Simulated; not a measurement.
# BeBr4, revPBE0: a self-consistent calculation at fixed positions

Program: an electronic-structure code (development build), plane waves with its own PAW datasets. The system is an isolated atom, molecule or cluster in a periodic box.

## Input

Lengths are in Å, energies in eV and positions fractional. Keys for the starting density, mixing and convergence are left out.

```yaml
crystal:
  lattice:
    - [11.620089, 0.0, 0.0]
    - [0.0, 11.548113, 0.0]
    - [0.0, 0.0, 11.093233]
  atoms:
    - { symbol: Be, position: [0.508946824, 0.477326569, 0.513168012] }
    - { symbol: Br, position: [0.6484853, 0.420919906, 0.631790664] }
    - { symbol: Br, position: [0.3515147, 0.489473642, 0.610865719] }
    - { symbol: Br, position: [0.488475032, 0.353705585, 0.368209336] }
    - { symbol: Br, position: [0.553829278, 0.646294415, 0.444495847] }
kpoints:
  mp_grid: { grid: [1, 1, 1], shift: [0, 0, 0] }
magnetization:
  spin_polarized: false
scf:
  occupations: { method: fermi_dirac }
hamiltonian:
  pseudopotentials: { kind: paw }
  xc: revpbe0
basis:
  ecutwfc: 420
```

## Result

- Free energy: -11247.0588 eV per cell, -2249.4118 eV per atom (its zero depends on the PAW datasets)
- Valence electrons: 30
- k-points at the start of the run: 1
- Spin: not polarised

Electrons near each atom are the smooth valence density's integral over a sphere (radii in Å: Be 1.31, Br 1.40). The spheres may overlap, only waves up to 11 Å⁻¹ are summed, and the values aren't ionic charges.

| Atom | Electrons |
|---|---|
| Be 1 | 2.32 |
| Br 2 | 5.94 |
| Br 3 | 5.97 |
| Br 4 | 5.95 |
| Br 5 | 5.95 |

Long-wave Fourier components of the smooth valence density, as its integral over the cell times exp(-iG·r), in electrons:

| h k l | d, Å | Re | Im |
|---|---|---|---|
| 1 0 0 | 11.620 | -22.4 | 1.81 |
| 0 1 0 | 11.548 | -22.1 | -3.83 |
| 0 0 1 | 11.093 | -21.8 | 2.11 |
| 1 1 0 | 8.191 | 15.9 | 2.02 |
| 1 -1 0 | 8.191 | 15.8 | -2.98 |
| 1 0 1 | 8.024 | 16.4 | 0.05 |
| 1 0 -1 | 8.024 | 16.6 | -2.57 |
| 0 1 1 | 8.000 | 16.5 | -2.78 |
| 0 1 -1 | 8.000 | 15.5 | 5.26 |
| 1 1 1 | 6.589 | -10.9 | 2.73 |
| 1 1 -1 | 6.589 | -11.5 | -3.35 |
| 1 -1 1 | 6.589 | -12.7 | -0.62 |
| 1 -1 -1 | 6.589 | -11.3 | 2.08 |
| 2 0 0 | 5.810 | 7.94 | -2.80 |

This state isn't known to be the ground state.
